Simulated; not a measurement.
# Ag3Bi3Se6Mn2Rh2, PBE: a self-consistent calculation at fixed positions

Program: an electronic-structure code (development build), plane waves with its own PAW datasets. The cell is a stack of two films. It was generated, and needn't be a real material.

## Input

Lengths are in Å, energies in eV and positions fractional. Keys for the starting density, mixing and convergence are left out.

```yaml
crystal:
  lattice:
    - [4.074306, -0.070512, -0.024243]
    - [-0.984331, -3.800097, -0.065209]
    - [-0.140279, 0.44415, 23.515698]
  atoms:
    - { symbol: Ag, position: [0.243924, 0.728594, 0.307629] }
    - { symbol: Bi, position: [0.307764, 0.673974, 0.711924] }
    - { symbol: Ag, position: [0.919334, 0.919086, 0.038153] }
    - { symbol: Ag, position: [0.577891, 0.349379, 0.564716] }
    - { symbol: Bi, position: [0.919032, 0.041237, 0.432187] }
    - { symbol: Bi, position: [0.570769, 0.333592, 0.177526] }
    - { symbol: Se, position: [0.349167, 0.740923, 0.521533] }
    - { symbol: Se, position: [0.218752, 0.637534, 0.095878] }
    - { symbol: Se, position: [0.891585, 0.011987, 0.247366] }
    - { symbol: Se, position: [0.582084, 0.32906, 0.372802] }
    - { symbol: Se, position: [0.9721, 0.016369, 0.632392] }
    - { symbol: Se, position: [0.587453, 0.330541, 0.795409] }
    - { symbol: Mn, position: [0.087745, 0.570356, 0.952046] }
    - { symbol: Rh, position: [0.068746, 0.993048, 0.87554] }
    - { symbol: Rh, position: [0.589958, 0.549847, 0.873286] }
    - { symbol: Mn, position: [0.605684, 0.037171, 0.951831] }
kpoints:
  mp_grid: { grid: [5, 5, 1], shift: [0.5, 0.0, 0.0] }
magnetization:
  spin_polarized: false
scf:
  occupations: { method: fermi_dirac }
  lower_state_search: "off"
hamiltonian:
  pseudopotentials: { kind: paw }
  xc: pbe
basis:
  ecutwfc: 420
```

## Result

- Free energy: -113371.6759 eV per cell, -7085.7297 eV per atom (its zero depends on the PAW datasets)
- Energy extrapolated to zero smearing: -113371.4107 eV per cell
- Valence electrons: 262
- k-points at the start of the run: 13
- Spin: not polarised

Electrons near each atom are the smooth valence density's integral over a sphere (radii in Å: Ag 1.40, Bi 1.40, Se 1.40, Mn 1.40, Rh 1.40). The spheres may overlap, only waves up to 11 Å⁻¹ are summed, and the values aren't ionic charges.

| Atom | Electrons |
|---|---|
| Ag 1 | 18.00 |
| Bi 2 | 12.64 |
| Ag 3 | 18.22 |
| Ag 4 | 18.22 |
| Bi 5 | 12.78 |
| Bi 6 | 12.67 |
| Se 7 | 15.15 |
| Se 8 | 15.06 |
| Se 9 | 15.06 |
| Se 10 | 15.12 |
| Se 11 | 14.83 |
| Se 12 | 15.63 |
| Mn 13 | 14.40 |
| Rh 14 | 16.28 |
| Rh 15 | 16.92 |
| Mn 16 | 14.42 |

Long-wave Fourier components of the smooth valence density, as its integral over the cell times exp(-iG·r), in electrons:

| h k l | d, Å | Re | Im |
|---|---|---|---|
| 0 0 1 | 23.502 | 16.4 | 5.97 |
| 0 0 2 | 11.751 | 17.1 | 21.9 |
| 0 0 3 | 7.834 | 3.31 | 32.7 |
| 0 0 4 | 5.875 | -13.5 | -15.7 |
| 0 0 5 | 4.700 | -9.95 | 4.29 |
| 1 0 0 | 3.961 | -6.13 | 2.12 |
| 1 0 -1 | 3.919 | 23.1 | 16.1 |
| 0 0 6 | 3.917 | -15.4 | -15.3 |
| 1 0 1 | 3.893 | 17.8 | -8.72 |
| 0 1 0 | 3.815 | 7.79 | 12.2 |
| 0 1 -1 | 3.788 | -4.35 | 23.4 |
| 1 0 -2 | 3.777 | 19.1 | 12.8 |
| 0 1 1 | 3.743 | 6.31 | 7.17 |
| 1 0 2 | 3.730 | -0.79 | -6.01 |

This state isn't known to be the ground state.
